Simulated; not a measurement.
# SmZn5, a composed functional: a self-consistent calculation at fixed positions

Program: an electronic-structure code (development build), plane waves with its own PAW datasets. The cell is a known structure type with other elements put in, then strained and with its atoms displaced. It was generated, and needn't be a real material.

## Input

Lengths are in Å, energies in eV and positions fractional. Keys for the starting density, mixing and convergence are left out.

```yaml
crystal:
  lattice:
    - [2.573741, 4.371123, 0.002846]
    - [-2.766598, 4.482469, -0.044963]
    - [0.038622, -0.019644, 4.238752]
  atoms:
    - { symbol: Sm, position: [0.999226, 0.991218, 0.032744] }
    - { symbol: Zn, position: [0.321378, 0.344888, 0.985423] }
    - { symbol: Zn, position: [0.663828, 0.667409, 0.006528] }
    - { symbol: Zn, position: [0.514204, 0.489977, 0.495634] }
    - { symbol: Zn, position: [0.481521, 0.003486, 0.504713] }
    - { symbol: Zn, position: [0.000528, 0.496921, 0.500032] }
kpoints:
  mp_grid: { grid: [4, 4, 4], shift: [0.0, 0.5, 0.0] }
magnetization:
  spin_polarized: false
scf:
  occupations: { method: gaussian, width: 0.0315 }
  lower_state_search: "off"
hamiltonian:
  pseudopotentials: { kind: paw }
  xc: { exchange: { pbe: 0.62, rpbe: 0.38 }, correlation: pbe }
basis:
  ecutwfc: 420
```

## Result

- Free energy: -24850.5579 eV per cell, -4141.7596 eV per atom (its zero depends on the PAW datasets)
- Energy extrapolated to zero smearing: -24850.5536 eV per cell
- Valence electrons: 76
- k-points at the start of the run: 32
- Spin: not polarised

Electrons near each atom are the smooth valence density's integral over a sphere (radii in Å: Sm 1.40, Zn 1.40). The spheres may overlap, only waves up to 11 Å⁻¹ are summed, and the values aren't ionic charges.

| Atom | Electrons |
|---|---|
| Sm 1 | 13.73 |
| Zn 2 | 11.48 |
| Zn 3 | 11.49 |
| Zn 4 | 11.54 |
| Zn 5 | 11.45 |
| Zn 6 | 11.53 |

Long-wave Fourier components of the smooth valence density, as its integral over the cell times exp(-iG·r), in electrons:

| h k l | d, Å | Re | Im |
|---|---|---|---|
| 0 1 0 | 4.658 | -8.93 | 0.02 |
| 1 0 0 | 4.486 | -7.74 | -0.69 |
| 1 1 0 | 4.424 | -8.25 | -0.75 |
| 0 0 1 | 4.238 | 1.13 | -1.80 |
| 0 1 -1 | 3.167 | 7.34 | 3.43 |
| 0 1 1 | 3.104 | 9.29 | 0.17 |
| 1 0 1 | 3.097 | 10.1 | -2.05 |
| 1 1 -1 | 3.074 | 9.53 | 4.12 |
| 1 0 -1 | 3.065 | 7.89 | 1.92 |
| 1 1 1 | 3.047 | 7.73 | -0.90 |
| 1 -1 0 | 2.668 | 15.3 | -1.15 |
| 1 2 0 | 2.629 | 15.2 | -0.20 |
| 2 1 0 | 2.536 | 14.6 | 3.66 |
| 0 2 0 | 2.329 | 21.5 | 2.06 |

This state isn't known to be the ground state.
